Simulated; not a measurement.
# Pd2Ge2Th, r2SCAN with spin-orbit coupling: a self-consistent calculation at fixed positions

Program: an electronic-structure code (development build), plane waves with its own PAW datasets. The cell is a known structure type with other elements put in, at an estimated volume. It was generated, and needn't be a real material.

## Input

Lengths are in Å, energies in eV and positions fractional. Keys for the starting density, mixing and convergence are left out.

```yaml
crystal:
  lattice:
    - [0.0, 4.201836, 0.0]
    - [4.201836, 0.0, 0.0]
    - [2.100918, 2.100918, -4.977575]
  atoms:
    - { symbol: Pd, position: [0.75, 0.25, 0.5] }
    - { symbol: Pd, position: [0.25, 0.75, 0.5] }
    - { symbol: Ge, position: [0.375, 0.375, 0.25] }
    - { symbol: Ge, position: [0.625, 0.625, 0.75] }
    - { symbol: Th, position: [0.0, 0.0, 0.0] }
kpoints:
  mp_grid: { grid: [5, 5, 4], shift: [0.5, 0.5, 0.0] }
magnetization:
  noncollinear: true
  spin_orbit: true
scf:
  occupations: { method: fermi_dirac }
hamiltonian:
  pseudopotentials: { kind: paw_fr }
  xc: r2scan
basis:
  ecutwfc: 500
```

## Result

- Free energy: -35774.6267 eV per cell, -7154.9253 eV per atom (its zero depends on the PAW datasets)
- Energy extrapolated to zero smearing: -35774.5996 eV per cell
- Valence electrons: 76
- k-points at the start of the run: 33
- Spin: spinor wavefunctions, with every site's spin moment under 0.01 μB

Electrons near each atom are the smooth valence density's integral over a sphere (radii in Å: Pd 1.40, Ge 1.40, Th 1.40). The spheres may overlap, only waves up to 11 Å⁻¹ are summed, and the values aren't ionic charges.

| Atom | Electrons |
|---|---|
| Pd 1 | 17.77 |
| Pd 2 | 17.77 |
| Ge 3 | 13.50 |
| Ge 4 | 13.50 |
| Th 5 | 8.47 |

Long-wave Fourier components of the smooth valence density, as its integral over the cell times exp(-iG·r), in electrons:

| h k l | d, Å | Re | Im |
|---|---|---|---|
| 0 0 1 | 4.978 | -22.8 | 0.00 |
| 0 1 0 | 3.871 | -9.79 | 0.00 |
| 0 1 1 | 3.871 | -9.79 | 0.00 |
| 1 0 0 | 3.871 | -9.79 | 0.00 |
| 1 0 1 | 3.871 | -9.79 | 0.00 |
| 1 1 1 | 2.971 | -0.31 | 0.00 |
| 1 -1 0 | 2.971 | -0.31 | 0.00 |
| 0 1 2 | 2.604 | 15.2 | 0.00 |
| 0 1 -1 | 2.604 | 15.2 | 0.00 |
| 1 0 2 | 2.604 | 15.2 | 0.00 |
| 1 0 -1 | 2.604 | 15.2 | 0.00 |
| 1 1 0 | 2.551 | 22.7 | 0.00 |
| 1 1 2 | 2.551 | 22.7 | 0.00 |
| 1 -1 1 | 2.551 | 22.7 | 0.00 |

This state isn't known to be the ground state.
